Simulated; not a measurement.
# Si2Co2Tb, PBE: a self-consistent calculation at fixed positions

Program: an electronic-structure code (development build), plane waves with its own PAW datasets. The cell matches entry 1521866 of the Crystallography Open Database, at 0.993 times its volume per atom.

## Input

Lengths are in Å, energies in eV and positions fractional. Keys for the starting density, mixing and convergence are left out.

```yaml
crystal:
  lattice:
    - [-1.94340493, 1.94340493, 4.87148166]
    - [1.94340493, -1.94340493, 4.87148166]
    - [1.94340493, 1.94340493, -4.87148166]
  atoms:
    - { symbol: Si, position: [0.38, 0.38, 0.0] }
    - { symbol: Si, position: [0.62, 0.62, 0.0] }
    - { symbol: Co, position: [0.75, 0.25, 0.5] }
    - { symbol: Co, position: [0.25, 0.75, 0.5] }
    - { symbol: Tb, position: [0.0, 0.0, 0.0] }
kpoints:
  mp_grid: { grid: [5, 5, 7], shift: [0.5, 0.5, 0.0] }
magnetization:
  spin_polarized: true
scf:
  occupations: { method: fermi_dirac }
hamiltonian:
  pseudopotentials: { kind: paw }
  xc: pbe
basis:
  ecutwfc: 420
```

## Result

- Free energy: -21471.6642 eV per cell, -4294.3328 eV per atom (its zero depends on the PAW datasets)
- Energy extrapolated to zero smearing: -21471.5455 eV per cell
- Valence electrons: 61
- k-points at the start of the run: 54
- Spin: collinear
- Total spin moment of the cell: about 6.0 μB

Electrons near each atom are the smooth valence density's integral over a sphere (radii in Å: Si 1.40, Co 1.39, Tb 1.40). The spheres may overlap, only waves up to 11 Å⁻¹ are summed, and the values aren't ionic charges. The spin moments are the program's own, from other spheres that don't overlap.

| Atom | Electrons | Spin moment, μB |
|---|---|---|
| Si 1 | 3.86 | -0.01 |
| Si 2 | 3.86 | -0.01 |
| Co 3 | 17.05 | 0.06 |
| Co 4 | 17.05 | 0.06 |
| Tb 5 | 16.86 | 5.93 |

Long-wave Fourier components of the smooth valence density, as its integral over the cell times exp(-iG·r), in electrons:

| h k l | d, Å | Re | Im |
|---|---|---|---|
| 1 1 -1 | 4.872 | -14.5 | 0.00 |
| 0 1 0 | 3.610 | 10.7 | 0.00 |
| 0 1 -1 | 3.610 | 10.7 | 0.00 |
| 1 0 0 | 3.610 | 10.7 | 0.00 |
| 1 0 -1 | 3.610 | 10.7 | 0.00 |
| 0 0 1 | 2.748 | -11.8 | 0.00 |
| 1 -1 0 | 2.748 | -11.8 | 0.00 |
| 1 2 -2 | 2.492 | 10.4 | 0.00 |
| 1 2 -1 | 2.492 | 10.4 | 0.00 |
| 2 1 -2 | 2.492 | 10.4 | 0.00 |
| 2 1 -1 | 2.492 | 10.4 | 0.00 |
| 2 2 -2 | 2.436 | 30.7 | 0.00 |
| 2 0 -1 | 2.394 | 31.4 | 0.00 |
| 0 2 -1 | 2.394 | 31.4 | 0.00 |

This state isn't known to be the ground state. An open f shell has many self-consistent states, and a run often ends in a higher one.
